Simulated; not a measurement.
# O8W2Mn2, BLYP: a self-consistent calculation at fixed positions

Program: an electronic-structure code (development build), plane waves with its own PAW datasets. The cell is a slab in vacuum. It was generated, and needn't be a real material.

## Input

Lengths are in Å, energies in eV and positions fractional. Keys for the starting density, mixing and convergence are left out.

```yaml
crystal:
  lattice:
    - [4.968801, 0.0, 0.0]
    - [0.332451, 5.465355, 0.0]
    - [0.0, 0.0, 21.29116029]
  atoms:
    - { symbol: O, position: [0.253494, 0.37257, 0.432841] }
    - { symbol: O, position: [0.755672, 0.369687, 0.60077328] }
    - { symbol: O, position: [0.747951, 0.629686, 0.48394951] }
    - { symbol: O, position: [0.254152, 0.632672, 0.54941932] }
    - { symbol: O, position: [0.222643, 0.105163, 0.56047054] }
    - { symbol: O, position: [0.793827, 0.109328, 0.47368555] }
    - { symbol: O, position: [0.793773, 0.898155, 0.58683524] }
    - { symbol: O, position: [0.21884, 0.893914, 0.44273904] }
    - { symbol: W, position: [0.001666, 0.184952, 0.39922672], spin: 1.0 }
    - { symbol: W, position: [0.003493, 0.817515, 0.51604405], spin: 1.0 }
    - { symbol: Mn, position: [0.502415, 0.685247, 0.39934203], spin: 4.5 }
    - { symbol: Mn, position: [0.509116, 0.311032, 0.51572902], spin: 4.5 }
kpoints:
  mp_grid: { grid: [4, 4, 1], shift: [0.0, 0.5, 0.0] }
magnetization:
  spin_polarized: true
scf:
  occupations: { method: fermi_dirac, width: 0.147 }
hamiltonian:
  pseudopotentials: { kind: paw }
  xc: blyp
efield:
  axis: 3
  dipole_correction: true
  amplitude: -0.193
basis:
  ecutwfc: 420
```

## Result

- Free energy: -33175.2047 eV per cell, -2764.6004 eV per atom (its zero depends on the PAW datasets)
- Energy extrapolated to zero smearing: -33174.9623 eV per cell
- Valence electrons: 106
- k-points at the start of the run: 8
- Spin: collinear
- Total spin moment of the cell: about 1.3 μB

Electrons near each atom are the smooth valence density's integral over a sphere (radii in Å: O 0.95, W 1.40, Mn 1.40). The spheres may overlap, only waves up to 11 Å⁻¹ are summed, and the values aren't ionic charges. The spin moments are the program's own, from other spheres that don't overlap.

| Atom | Electrons | Spin moment, μB |
|---|---|---|
| O 1 | 5.72 | 0.02 |
| O 2 | 5.13 | 1.33 |
| O 3 | 5.77 | 0.04 |
| O 4 | 5.78 | 0.02 |
| O 5 | 5.41 | 0.51 |
| O 6 | 5.79 | -0.01 |
| O 7 | 5.51 | 0.31 |
| O 8 | 5.79 | 0.02 |
| W 9 | 12.62 | -0.58 |
| W 10 | 13.86 | -0.03 |
| Mn 11 | 13.94 | 3.73 |
| Mn 12 | 14.15 | -3.31 |

Long-wave Fourier components of the smooth valence density, as its integral over the cell times exp(-iG·r), in electrons:

| h k l | d, Å | Re | Im |
|---|---|---|---|
| 0 0 1 | 21.291 | -95.4 | -9.32 |
| 0 0 2 | 10.646 | 68.2 | 13.6 |
| 0 0 3 | 7.097 | -34.7 | -10.8 |
| 0 1 0 | 5.465 | 1.25 | -0.15 |
| 0 0 4 | 5.323 | 6.23 | 2.74 |
| 0 1 1 | 5.294 | 0.04 | 0.78 |
| 0 1 -1 | 5.294 | -2.61 | -0.78 |
| 1 0 0 | 4.960 | 0.54 | 0.29 |
| 0 1 2 | 4.862 | -0.72 | -1.15 |
| 0 1 -2 | 4.862 | 3.40 | 1.64 |
| 1 0 1 | 4.830 | -5.22 | 1.87 |
| 1 0 -1 | 4.830 | 4.33 | -1.48 |
| 1 0 2 | 4.496 | 7.61 | -3.86 |
| 1 0 -2 | 4.496 | -7.09 | 1.55 |

This state isn't known to be the ground state.
